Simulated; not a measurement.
# K3RbPb2Cd2, RPBE with spin-orbit coupling: a self-consistent calculation at fixed positions

Program: an electronic-structure code (development build), plane waves with its own PAW datasets. The cell is a crystal's, with a point defect. It was generated, and needn't be a real material.

## Input

Lengths are in Å, energies in eV and positions fractional. Keys for the starting density, mixing and convergence are left out.

```yaml
crystal:
  lattice:
    - [-6.261315, 0.059152, -0.000178]
    - [0.039546, -4.198811, 5.454201]
    - [-0.039244, 4.047847, 5.335663]
  atoms:
    - { symbol: K, position: [0.759525, 0.33931, 0.996396] }
    - { symbol: Rb, position: [0.23397, 0.020272, 0.319347] }
    - { symbol: K, position: [0.735507, 0.980059, 0.667121] }
    - { symbol: K, position: [0.249707, 0.684545, 0.958235] }
    - { symbol: Pb, position: [0.750272, 0.781749, 0.232365] }
    - { symbol: Pb, position: [0.249449, 0.234103, 0.786592] }
    - { symbol: Cd, position: [0.006861, 0.469845, 0.494151] }
    - { symbol: Cd, position: [0.495699, 0.480518, 0.49746] }
kpoints:
  mp_grid: { grid: [3, 3, 3], shift: [0.5, 0.5, 0.0] }
magnetization:
  noncollinear: true
  spin_orbit: true
scf:
  occupations: { method: methfessel_paxton, width: 0.1845 }
hamiltonian:
  pseudopotentials: { kind: paw_fr }
  xc: rpbe
basis:
  ecutwfc: 420
```

## Result

- Free energy: -48352.7447 eV per cell, -6044.0931 eV per atom (its zero depends on the PAW datasets)
- Energy extrapolated to zero smearing: -48352.7465 eV per cell
- Valence electrons: 104
- k-points at the start of the run: 14
- Spin: spinor wavefunctions, with every site's spin moment under 0.01 μB

Electrons near each atom are the smooth valence density's integral over a sphere (radii in Å: K 1.40, Rb 1.40, Pb 1.40, Cd 1.40). The spheres may overlap, only waves up to 11 Å⁻¹ are summed, and the values aren't ionic charges.

| Atom | Electrons |
|---|---|
| K 1 | 7.85 |
| Rb 2 | 7.50 |
| K 3 | 7.85 |
| K 4 | 7.85 |
| Pb 5 | 12.18 |
| Pb 6 | 12.26 |
| Cd 7 | 18.78 |
| Cd 8 | 18.80 |

Long-wave Fourier components of the smooth valence density, as its integral over the cell times exp(-iG·r), in electrons:

| h k l | d, Å | Re | Im |
|---|---|---|---|
| 0 1 0 | 6.641 | -24.6 | -5.28 |
| 0 0 1 | 6.462 | -24.1 | 0.92 |
| 1 0 0 | 6.261 | 0.56 | -0.94 |
| 0 1 1 | 5.393 | 41.0 | 3.31 |
| 1 -1 0 | 4.590 | 11.0 | 3.43 |
| 1 0 1 | 4.531 | 11.5 | -2.00 |
| 1 1 0 | 4.521 | -10.9 | 0.24 |
| 1 0 -1 | 4.463 | -10.5 | 0.77 |
| 0 1 -1 | 4.122 | 4.08 | 4.51 |
| 1 1 1 | 4.087 | -0.02 | -1.01 |
| 1 -1 -1 | 4.085 | -0.70 | -1.23 |
| 1 -1 1 | 3.473 | -15.2 | -5.37 |
| 1 1 -1 | 3.413 | 14.5 | -2.65 |
| 0 2 1 | 3.330 | -36.7 | -9.45 |

This state isn't known to be the ground state.
